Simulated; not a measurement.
# SrAg, a composed functional: a self-consistent calculation at fixed positions

Program: an electronic-structure code (development build), plane waves with its own PAW datasets. The cell is a known structure type with other elements put in, at an estimated volume. It was generated, and needn't be a real material.

## Input

Lengths are in Å, energies in eV and positions fractional. Keys for the starting density, mixing and convergence are left out.

```yaml
crystal:
  lattice:
    - [3.801418, 0.0, 0.0]
    - [0.0, 3.801418, 0.0]
    - [0.0, 0.0, 3.801418]
  atoms:
    - { symbol: Sr, position: [0.0, 0.0, 0.0] }
    - { symbol: Ag, position: [0.5, 0.5, 0.5] }
kpoints:
  mp_grid: { grid: [5, 5, 5], shift: [0.5, 0.5, 0.5] }
magnetization:
  spin_polarized: false
scf:
  occupations: { method: fermi_dirac, width: 0.0719 }
  lower_state_search: "off"
hamiltonian:
  pseudopotentials: { kind: paw }
  xc: { exchange: r2scan, correlation: pbe }
basis:
  ecutwfc: 500
```

## Result

- Free energy: -11158.5351 eV per cell, -5579.2675 eV per atom (its zero depends on the PAW datasets)
- Energy extrapolated to zero smearing: -11158.5329 eV per cell
- Valence electrons: 29
- k-points at the start of the run: 10
- Spin: not polarised

Electrons near each atom are the smooth valence density's integral over a sphere (radii in Å: Sr 1.40, Ag 1.40). The spheres may overlap, only waves up to 11 Å⁻¹ are summed, and the values aren't ionic charges.

| Atom | Electrons |
|---|---|
| Sr 1 | 8.05 |
| Ag 2 | 18.06 |

Long-wave Fourier components of the smooth valence density, as the integral over the cell of the density times exp(-iG·r), in electrons:

| h k l | d, Å | Re | Im |
|---|---|---|---|
| 0 0 1 | 3.801 | -8.81 | 0.00 |
| 0 1 0 | 3.801 | -8.81 | 0.00 |
| 1 0 0 | 3.801 | -8.81 | 0.00 |
| 0 1 1 | 2.688 | 15.6 | 0.00 |
| 0 1 -1 | 2.688 | 15.6 | 0.00 |
| 1 0 1 | 2.688 | 15.6 | 0.00 |
| 1 0 -1 | 2.688 | 15.6 | 0.00 |
| 1 1 0 | 2.688 | 15.6 | 0.00 |
| 1 -1 0 | 2.688 | 15.6 | 0.00 |
| 1 1 1 | 2.195 | -6.41 | 0.00 |
| 1 1 -1 | 2.195 | -6.41 | 0.00 |
| 1 -1 1 | 2.195 | -6.41 | 0.00 |
| 1 -1 -1 | 2.195 | -6.41 | 0.00 |
| 0 0 2 | 1.901 | 9.79 | 0.00 |

This state isn't known to be the ground state.
